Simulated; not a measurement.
# EuPd3B, PBE: a self-consistent calculation at fixed positions

Program: an electronic-structure code (development build), plane waves with its own PAW datasets. The cell is disordered. It was generated, and needn't be a real material.

## Input

Lengths are in Å, energies in eV and positions fractional. Keys for the starting density, mixing and convergence are left out.

```yaml
crystal:
  lattice:
    - [4.373822, -0.215661, 0.352112]
    - [-0.357608, 4.623417, -0.012322]
    - [0.677504, -0.563458, 4.060028]
  atoms:
    - { symbol: Eu, position: [0.007499, 0.3218, 0.395645] }
    - { symbol: Pd, position: [0.591365, 0.591177, 0.168597] }
    - { symbol: Pd, position: [0.149375, 0.785933, 0.010473] }
    - { symbol: Pd, position: [0.697728, 0.848198, 0.692453] }
    - { symbol: B, position: [0.444644, 0.284073, 0.643974] }
kpoints:
  mp_grid: { grid: [4, 4, 5], shift: [0.0, 0.5, 0.0] }
magnetization:
  spin_polarized: false
scf:
  occupations: { method: fermi_dirac }
  lower_state_search: "off"
hamiltonian:
  pseudopotentials: { kind: paw }
  xc: pbe
basis:
  ecutwfc: 420
```

## Result

- Free energy: -29832.4674 eV per cell, -5966.4935 eV per atom (its zero depends on the PAW datasets)
- Energy extrapolated to zero smearing: -29832.0814 eV per cell
- Valence electrons: 74
- k-points at the start of the run: 40
- Spin: not polarised

Electrons near each atom are the smooth valence density's integral over a sphere (radii in Å: Eu 1.40, Pd 1.40, B 1.15). The spheres may overlap, only waves up to 11 Å⁻¹ are summed, and the values aren't ionic charges.

| Atom | Electrons |
|---|---|
| Eu 1 | 15.09 |
| Pd 2 | 17.73 |
| Pd 3 | 17.55 |
| Pd 4 | 17.62 |
| B 5 | 2.47 |

Long-wave Fourier components of the smooth valence density, as its integral over the cell times exp(-iG·r), in electrons:

| h k l | d, Å | Re | Im |
|---|---|---|---|
| 0 1 0 | 4.565 | -6.60 | 20.7 |
| 1 0 0 | 4.239 | 2.29 | 8.50 |
| 0 0 1 | 3.994 | 5.09 | -5.84 |
| 1 0 1 | 3.318 | -9.40 | -12.8 |
| 1 -1 0 | 3.260 | 8.22 | 8.79 |
| 0 1 -1 | 3.210 | 6.11 | 1.94 |
| 1 1 0 | 2.972 | -0.42 | -9.67 |
| 1 -1 1 | 2.941 | -4.90 | -18.6 |
| 0 1 1 | 2.837 | -7.61 | 34.0 |
| 1 0 -1 | 2.618 | 1.77 | -6.70 |
| 1 1 1 | 2.485 | 2.32 | -7.13 |
| 1 1 -1 | 2.295 | 29.3 | 12.9 |
| 0 2 0 | 2.282 | -12.2 | 10.0 |
| 1 -1 -1 | 2.248 | 1.43 | -13.3 |

This state isn't known to be the ground state.
